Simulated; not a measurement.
# O8Ta2Lu2, r2SCAN: a self-consistent calculation at fixed positions

Program: an electronic-structure code (development build), plane waves with its own PAW datasets. The cell is disordered. It was generated, and needn't be a real material.

## Input

Lengths are in Å, energies in eV and positions fractional. Keys for the starting density, mixing and convergence are left out.

```yaml
crystal:
  lattice:
    - [4.726326, 0.703022, 0.424405]
    - [0.548709, 5.367318, -0.546167]
    - [0.449265, -0.020538, 6.097237]
  atoms:
    - { symbol: O, position: [0.879012, 0.558985, 0.462341] }
    - { symbol: O, position: [0.150799, 0.287819, 0.634619] }
    - { symbol: O, position: [0.440911, 0.842094, 0.986105] }
    - { symbol: O, position: [0.946718, 0.080352, 0.055928] }
    - { symbol: O, position: [0.30638, 0.684528, 0.185488] }
    - { symbol: O, position: [0.46359, 0.492475, 0.426285] }
    - { symbol: O, position: [0.94337, 0.248167, 0.354372] }
    - { symbol: O, position: [0.221465, 0.385984, 0.296333] }
    - { symbol: Ta, position: [0.564742, 0.044447, 0.379522] }
    - { symbol: Ta, position: [0.499815, 0.224579, 0.86519] }
    - { symbol: Lu, position: [0.873656, 0.546468, 0.061475] }
    - { symbol: Lu, position: [0.099757, 0.845376, 0.671161] }
kpoints:
  mp_grid: { grid: [4, 4, 3], shift: [0.0, 0.5, 0.5] }
magnetization:
  spin_polarized: false
scf:
  occupations: { method: fermi_dirac, width: 0.1119 }
  lower_state_search: "off"
hamiltonian:
  pseudopotentials: { kind: paw }
  xc: r2scan
basis:
  ecutwfc: 500
```

## Result

- Free energy: -53904.3400 eV per cell, -4492.0283 eV per atom (its zero depends on the PAW datasets)
- Energy extrapolated to zero smearing: -53904.1742 eV per cell
- Valence electrons: 124
- k-points at the start of the run: 24
- Spin: not polarised

Electrons near each atom are the smooth valence density's integral over a sphere (radii in Å: O 0.95, Ta 1.40, Lu 1.40). The spheres may overlap, only waves up to 11 Å⁻¹ are summed, and the values aren't ionic charges.

| Atom | Electrons |
|---|---|
| O 1 | 5.53 |
| O 2 | 5.55 |
| O 3 | 5.55 |
| O 4 | 5.54 |
| O 5 | 5.48 |
| O 6 | 5.53 |
| O 7 | 5.53 |
| O 8 | 5.59 |
| Ta 9 | 10.84 |
| Ta 10 | 10.89 |
| Lu 11 | 22.84 |
| Lu 12 | 22.78 |

Long-wave Fourier components of the smooth valence density, as the integral over the cell of the density times exp(-iG·r), in electrons:

| h k l | d, Å | Re | Im |
|---|---|---|---|
| 0 0 1 | 5.976 | 3.19 | -3.85 |
| 0 1 0 | 5.218 | -7.33 | 5.56 |
| 1 0 0 | 4.578 | 19.2 | -3.90 |
| 0 1 -1 | 4.235 | -3.53 | -16.3 |
| 1 0 1 | 4.019 | 14.5 | 20.8 |
| 1 1 0 | 3.983 | -4.21 | 1.37 |
| 0 1 1 | 3.684 | -17.5 | 21.7 |
| 1 1 1 | 3.406 | -21.2 | 4.47 |
| 1 0 -1 | 3.342 | -12.7 | 7.77 |
| 1 1 -1 | 3.229 | -1.54 | -26.5 |
| 1 -1 0 | 3.074 | -13.9 | -21.2 |
| 1 -1 1 | 3.001 | 13.0 | 1.03 |
| 0 0 2 | 2.988 | 8.54 | -11.5 |
| 0 1 -2 | 2.765 | -36.8 | -2.32 |

This state isn't known to be the ground state.
